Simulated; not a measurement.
# V3Tm2Sb2, a composed functional: a self-consistent calculation at fixed positions

Program: an electronic-structure code (development build), plane waves with its own PAW datasets. The cell is a known structure type with other elements put in, at an estimated volume. It was generated, and needn't be a real material.

## Input

Lengths are in Å, energies in eV and positions fractional. Keys for the starting density, mixing and convergence are left out.

```yaml
crystal:
  lattice:
    - [0.0, 4.211874, 0.0]
    - [5.278766, -2.105937, 0.0]
    - [1.24985, 0.0, -6.771317]
  atoms:
    - { symbol: V, position: [0.0, 0.0, 0.0] }
    - { symbol: Tm, position: [0.61933, 0.23866, 0.67687] }
    - { symbol: Tm, position: [0.38067, 0.76134, 0.32313] }
    - { symbol: V, position: [0.3051, 0.6102, 0.8669] }
    - { symbol: V, position: [0.6949, 0.3898, 0.1331] }
    - { symbol: Sb, position: [0.0943, 0.1886, 0.3613] }
    - { symbol: Sb, position: [0.9057, 0.8114, 0.6387] }
kpoints:
  mp_grid: { grid: [5, 4, 3], shift: [0.5, 0.0, 0.0] }
magnetization:
  spin_polarized: false
scf:
  occupations: { method: fermi_dirac, width: 0.1169 }
  lower_state_search: "off"
hamiltonian:
  pseudopotentials: { kind: paw }
  xc:
    exchange: { pbe: { weight: 1.0, kappa: 0.97, mu: 0.2035 } }
    correlation: lda
basis:
  ecutwfc: 420
```

## Result

- Free energy: -47807.5630 eV per cell, -6829.6519 eV per atom (its zero depends on the PAW datasets)
- Energy extrapolated to zero smearing: -47806.9746 eV per cell
- Valence electrons: 115
- k-points at the start of the run: 31
- Spin: not polarised

Electrons near each atom are the smooth valence density's integral over a sphere (radii in Å: V 1.40, Tm 1.40, Sb 1.40). The spheres may overlap, only waves up to 11 Å⁻¹ are summed, and the values aren't ionic charges.

| Atom | Electrons |
|---|---|
| V 1 | 11.88 |
| Tm 2 | 20.98 |
| Tm 3 | 20.98 |
| V 4 | 11.94 |
| V 5 | 11.94 |
| Sb 6 | 13.58 |
| Sb 7 | 13.58 |

Long-wave Fourier components of the smooth valence density, as its integral over the cell times exp(-iG·r), in electrons:

| h k l | d, Å | Re | Im |
|---|---|---|---|
| 0 0 1 | 6.771 | -8.07 | 0.00 |
| 0 1 0 | 5.191 | 6.08 | 0.00 |
| 0 1 1 | 4.537 | 0.50 | 0.00 |
| 1 0 0 | 3.903 | -5.37 | 0.00 |
| 1 -1 0 | 3.903 | -5.37 | 0.00 |
| 0 1 -1 | 3.800 | -14.2 | 0.00 |
| 1 0 1 | 3.486 | -11.1 | 0.00 |
| 1 -1 -1 | 3.486 | -11.1 | 0.00 |
| 0 0 2 | 3.386 | -16.5 | 0.00 |
| 1 0 -1 | 3.286 | 21.4 | 0.00 |
| 1 -1 1 | 3.286 | 21.4 | 0.00 |
| 0 1 2 | 3.105 | -12.3 | 0.00 |
| 1 1 0 | 2.674 | 35.8 | 0.00 |
| 1 -2 0 | 2.674 | 35.8 | 0.00 |

This state isn't known to be the ground state.
